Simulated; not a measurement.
# Al4Li4O8, r2SCAN: a self-consistent calculation at fixed positions

Program: an electronic-structure code (development build), plane waves with its own PAW datasets. The cell is strained, with displaced atoms. It was generated, and needn't be a real material.

## Input

Lengths are in Å, energies in eV and positions fractional. Keys for the starting density, mixing and convergence are left out.

```yaml
crystal:
  lattice:
    - [5.203631, 0.003602, -0.00681]
    - [0.003602, 5.178973, 0.004748]
    - [-0.008292, 0.005781, 6.285804]
  atoms:
    - { symbol: Al, position: [0.169234, 0.184584, 0.027368] }
    - { symbol: Al, position: [0.330333, 0.675892, 0.239012] }
    - { symbol: Al, position: [0.835088, 0.82706, 0.501044] }
    - { symbol: Al, position: [0.682093, 0.314731, 0.760743] }
    - { symbol: Li, position: [0.840264, 0.803487, 0.005848] }
    - { symbol: Li, position: [0.702164, 0.328789, 0.244302] }
    - { symbol: Li, position: [0.191365, 0.189369, 0.515673] }
    - { symbol: Li, position: [0.309014, 0.692848, 0.737814] }
    - { symbol: O, position: [0.21349, 0.831984, 0.025774] }
    - { symbol: O, position: [0.672938, 0.709944, 0.278925] }
    - { symbol: O, position: [0.794247, 0.166404, 0.526673] }
    - { symbol: O, position: [0.324186, 0.299657, 0.785549] }
    - { symbol: O, position: [0.714638, 0.654324, 0.719604] }
    - { symbol: O, position: [0.161899, 0.792485, 0.489198] }
    - { symbol: O, position: [0.281309, 0.365262, 0.228513] }
    - { symbol: O, position: [0.846395, 0.202161, 0.971234] }
kpoints:
  mp_grid: { grid: [4, 4, 3], shift: [0.0, 0.0, 0.0] }
magnetization:
  spin_polarized: false
scf:
  occupations: { method: cold, width: 0.0527 }
  lower_state_search: "off"
hamiltonian:
  pseudopotentials: { kind: paw }
  xc: r2scan
basis:
  ecutwfc: 500
```

## Result

- Free energy: -7556.1886 eV per cell, -472.2618 eV per atom (its zero depends on the PAW datasets)
- Energy extrapolated to zero smearing: -7556.1886 eV per cell
- Valence electrons: 72
- k-points at the start of the run: 26
- Spin: not polarised

Electrons near each atom are the smooth valence density's integral over a sphere (radii in Å: Al 1.40, Li 1.40, O 0.95). The spheres may overlap, only waves up to 11 Å⁻¹ are summed, and the values aren't ionic charges.

| Atom | Electrons |
|---|---|
| Al 1 | 4.50 |
| Al 2 | 4.78 |
| Al 3 | 4.67 |
| Al 4 | 4.38 |
| Li 5 | 3.44 |
| Li 6 | 3.34 |
| Li 7 | 3.38 |
| Li 8 | 3.63 |
| O 9 | 5.90 |
| O 10 | 5.88 |
| O 11 | 5.87 |
| O 12 | 5.82 |
| O 13 | 5.87 |
| O 14 | 5.87 |
| O 15 | 5.97 |
| O 16 | 5.94 |

Long-wave Fourier components of the smooth valence density, as the integral over the cell of the density times exp(-iG·r), in electrons:

| h k l | d, Å | Re | Im |
|---|---|---|---|
| 0 0 1 | 6.286 | -0.09 | 0.52 |
| 1 0 0 | 5.204 | 2.23 | -0.43 |
| 0 1 0 | 5.179 | -1.60 | 0.75 |
| 1 0 -1 | 4.013 | 1.63 | -2.92 |
| 1 0 1 | 4.003 | -1.12 | -2.36 |
| 0 1 1 | 4.001 | 2.45 | -1.66 |
| 0 1 -1 | 3.993 | -2.67 | -3.18 |
| 1 1 0 | 3.673 | 7.68 | 0.04 |
| 1 -1 0 | 3.668 | 7.00 | 1.11 |
| 1 -1 -1 | 3.173 | -2.04 | 0.55 |
| 1 1 -1 | 3.172 | -0.39 | -1.15 |
| 1 1 1 | 3.171 | 0.65 | -0.41 |
| 1 -1 1 | 3.164 | 2.11 | 0.38 |
| 0 0 2 | 3.143 | 0.43 | -1.20 |

This state isn't known to be the ground state.
